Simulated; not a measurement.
# CsCrAs2S7, r2SCAN: a self-consistent calculation at fixed positions

Program: an electronic-structure code (development build), plane waves with its own PAW datasets. The cell is a slab in vacuum. It was generated, and needn't be a real material.

## Input

Lengths are in Å, energies in eV and positions fractional. Keys for the starting density, mixing and convergence are left out.

```yaml
crystal:
  lattice:
    - [6.531699, 0.0, 0.0]
    - [-0.690841, -6.495289, 0.0]
    - [0.0, 0.0, 16.744512]
  atoms:
    - { symbol: Cs, position: [0.150314, 0.9323, 0.146929] }
    - { symbol: Cr, position: [0.615324, 0.57131, 0.353674] }
    - { symbol: As, position: [0.76395, 0.057395, 0.379396] }
    - { symbol: As, position: [0.147569, 0.397445, 0.335942] }
    - { symbol: S, position: [0.667741, 0.666284, 0.049179] }
    - { symbol: S, position: [0.387278, 0.457291, 0.251503] }
    - { symbol: S, position: [0.612831, 0.94038, 0.276901] }
    - { symbol: S, position: [0.153328, 0.499425, 0.015676] }
    - { symbol: S, position: [0.542591, 0.175561, 0.034213] }
    - { symbol: S, position: [0.897311, 0.472465, 0.272501] }
    - { symbol: S, position: [0.094155, 0.106923, 0.358528] }
kpoints:
  mp_grid: { grid: [3, 3, 1], shift: [0.5, 0.5, 0.0] }
magnetization:
  spin_polarized: false
scf:
  occupations: { method: fermi_dirac }
  lower_state_search: "off"
hamiltonian:
  pseudopotentials: { kind: paw }
  xc: r2scan
basis:
  ecutwfc: 500
```

## Result

- Free energy: -25128.8719 eV per cell, -2284.4429 eV per atom (its zero depends on the PAW datasets)
- Energy extrapolated to zero smearing: -25128.5643 eV per cell
- Valence electrons: 95
- k-points at the start of the run: 5
- Spin: not polarised

Electrons near each atom are the smooth valence density's integral over a sphere (radii in Å: Cs 1.40, Cr 1.40, As 1.40, S 1.32). The spheres may overlap, only waves up to 11 Å⁻¹ are summed, and the values aren't ionic charges.

| Atom | Electrons |
|---|---|
| Cs 1 | 6.67 |
| Cr 2 | 12.87 |
| As 3 | 14.28 |
| As 4 | 15.07 |
| S 5 | 4.72 |
| S 6 | 5.41 |
| S 7 | 5.33 |
| S 8 | 4.75 |
| S 9 | 4.75 |
| S 10 | 5.46 |
| S 11 | 5.83 |

Long-wave Fourier components of the smooth valence density, as its integral over the cell times exp(-iG·r), in electrons:

| h k l | d, Å | Re | Im |
|---|---|---|---|
| 0 0 1 | 16.744 | -9.66 | -66.0 |
| 0 0 2 | 8.372 | -13.6 | 34.0 |
| 0 1 0 | 6.495 | -9.65 | -8.28 |
| 1 0 0 | 6.495 | -0.03 | 7.20 |
| 0 1 1 | 6.056 | -6.93 | 14.8 |
| 0 1 -1 | 6.056 | 5.06 | -0.04 |
| 1 0 1 | 6.056 | 0.51 | -11.6 |
| 1 0 -1 | 6.056 | -7.91 | -8.58 |
| 0 0 3 | 5.582 | 46.5 | -14.1 |
| 0 1 2 | 5.132 | 18.1 | -5.84 |
| 0 1 -2 | 5.132 | -5.14 | 9.20 |
| 1 0 2 | 5.132 | -15.8 | 5.39 |
| 1 0 -2 | 5.132 | 10.1 | 1.18 |
| 1 -1 0 | 4.857 | 10.1 | 20.3 |

This state isn't known to be the ground state.
